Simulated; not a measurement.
# ErMg3, a composed functional: a self-consistent calculation at fixed positions

Program: an electronic-structure code (development build), plane waves with its own PAW datasets. The cell is a known structure type with other elements put in, at an estimated volume. It was generated, and needn't be a real material.

## Input

Lengths are in Å, energies in eV and positions fractional. Keys for the starting density, mixing and convergence are left out.

```yaml
crystal:
  lattice:
    - [4.113768, 0.0, 0.0]
    - [0.0, 4.113768, 0.0]
    - [0.0, 0.0, 4.113768]
  atoms:
    - { symbol: Er, position: [0.0, 0.0, 0.0] }
    - { symbol: Mg, position: [0.0, 0.5, 0.5] }
    - { symbol: Mg, position: [0.5, 0.0, 0.5] }
    - { symbol: Mg, position: [0.5, 0.5, 0.0] }
kpoints:
  mp_grid: { grid: [5, 5, 5], shift: [0.5, 0.5, 0.5] }
magnetization:
  spin_polarized: false
scf:
  occupations: { method: fermi_dirac, width: 0.066 }
  lower_state_search: "off"
hamiltonian:
  pseudopotentials: { kind: paw }
  xc: { exchange: { b88: 0.57, rpw86: 0.43 }, correlation: pbe }
basis:
  ecutwfc: 420
```

## Result

- Free energy: -17919.0785 eV per cell, -4479.7696 eV per atom (its zero depends on the PAW datasets)
- Energy extrapolated to zero smearing: -17918.9387 eV per cell
- Valence electrons: 52
- k-points at the start of the run: 10
- Spin: not polarised

Electrons near each atom are the smooth valence density's integral over a sphere (radii in Å: Er 1.40, Mg 1.40). The spheres may overlap, only waves up to 11 Å⁻¹ are summed, and the values aren't ionic charges.

| Atom | Electrons |
|---|---|
| Er 1 | 20.32 |
| Mg 2 | 9.30 |
| Mg 3 | 9.30 |
| Mg 4 | 9.30 |

Long-wave Fourier components of the smooth valence density, as its integral over the cell times exp(-iG·r), in electrons:

| h k l | d, Å | Re | Im |
|---|---|---|---|
| 0 0 1 | 4.114 | 9.18 | 0.00 |
| 0 1 0 | 4.114 | 9.18 | 0.00 |
| 1 0 0 | 4.114 | 9.18 | 0.00 |
| 0 1 1 | 2.909 | 7.17 | 0.00 |
| 0 1 -1 | 2.909 | 7.17 | 0.00 |
| 1 0 1 | 2.909 | 7.17 | 0.00 |
| 1 0 -1 | 2.909 | 7.17 | 0.00 |
| 1 1 0 | 2.909 | 7.17 | 0.00 |
| 1 -1 0 | 2.909 | 7.17 | 0.00 |
| 1 1 1 | 2.375 | 31.0 | 0.00 |
| 1 1 -1 | 2.375 | 31.0 | 0.00 |
| 1 -1 1 | 2.375 | 31.0 | 0.00 |
| 1 -1 -1 | 2.375 | 31.0 | 0.00 |
| 0 0 2 | 2.057 | 28.2 | 0.00 |

This state isn't known to be the ground state.
